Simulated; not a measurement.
# Nb2O4BrSr2, r2SCAN: a self-consistent calculation at fixed positions

Program: an electronic-structure code (development build), plane waves with its own PAW datasets. The cell is a crystal's, with a point defect. It was generated, and needn't be a real material.

## Input

Lengths are in Å, energies in eV and positions fractional. Keys for the starting density, mixing and convergence are left out.

```yaml
crystal:
  lattice:
    - [5.322012, 0.051341, 0.094657]
    - [2.603926, -5.981825, -0.112805]
    - [-0.092661, -0.140997, -5.106729]
  atoms:
    - { symbol: Nb, position: [0.076338, 0.845613, 0.756251] }
    - { symbol: Nb, position: [0.911005, 0.163086, 0.247092] }
    - { symbol: O, position: [0.256296, 0.997683, 0.013193] }
    - { symbol: O, position: [0.751962, 0.002895, 0.49671] }
    - { symbol: O, position: [0.748591, 0.005966, 0.002837] }
    - { symbol: O, position: [0.250775, 0.999446, 0.496358] }
    - { symbol: Br, position: [0.255597, 0.490027, 0.239677] }
    - { symbol: Sr, position: [0.387397, 0.222897, 0.745273] }
    - { symbol: Sr, position: [0.601851, 0.780877, 0.26209] }
kpoints:
  mp_grid: { grid: [4, 3, 4], shift: [0.5, 0.5, 0.0] }
magnetization:
  spin_polarized: false
scf:
  occupations: { method: fermi_dirac, width: 0.077 }
  lower_state_search: "off"
hamiltonian:
  pseudopotentials: { kind: paw }
  xc: r2scan
total_charge: -2
basis:
  ecutwfc: 500
```

## Result

- Free energy: -21289.6942 eV per cell, -2365.5216 eV per atom (its zero depends on the PAW datasets)
- Energy extrapolated to zero smearing: -21289.6343 eV per cell
- Valence electrons: 79
- k-points at the start of the run: 24
- Spin: not polarised

Electrons near each atom are the smooth valence density's integral over a sphere (radii in Å: Nb 1.40, O 0.95, Br 1.40, Sr 1.40). The spheres may overlap, only waves up to 11 Å⁻¹ are summed, and the values aren't ionic charges.

| Atom | Electrons |
|---|---|
| Nb 1 | 11.64 |
| Nb 2 | 11.71 |
| O 3 | 5.85 |
| O 4 | 5.87 |
| O 5 | 5.86 |
| O 6 | 5.86 |
| Br 7 | 6.27 |
| Sr 8 | 8.44 |
| Sr 9 | 8.48 |

Long-wave Fourier components of the smooth valence density, as its integral over the cell times exp(-iG·r), in electrons:

| h k l | d, Å | Re | Im |
|---|---|---|---|
| 0 1 0 | 6.000 | 31.3 | -0.90 |
| 0 0 1 | 5.099 | 0.13 | -5.70 |
| 1 0 0 | 4.895 | 5.47 | -4.54 |
| 1 1 0 | 4.831 | 6.68 | 4.73 |
| 0 1 1 | 3.993 | -2.83 | 3.41 |
| 0 1 -1 | 3.786 | 2.58 | -3.55 |
| 1 0 -1 | 3.631 | -10.6 | -1.16 |
| 1 1 -1 | 3.525 | 12.0 | 0.64 |
| 1 1 1 | 3.489 | -10.5 | 0.35 |
| 1 0 1 | 3.439 | 11.2 | 0.28 |
| 1 -1 0 | 3.224 | 5.23 | 3.40 |
| 1 2 0 | 3.170 | 7.12 | -3.07 |
| 0 2 0 | 3.000 | 7.40 | 0.52 |
| 1 -1 -1 | 2.808 | -22.7 | -1.11 |

This state isn't known to be the ground state.
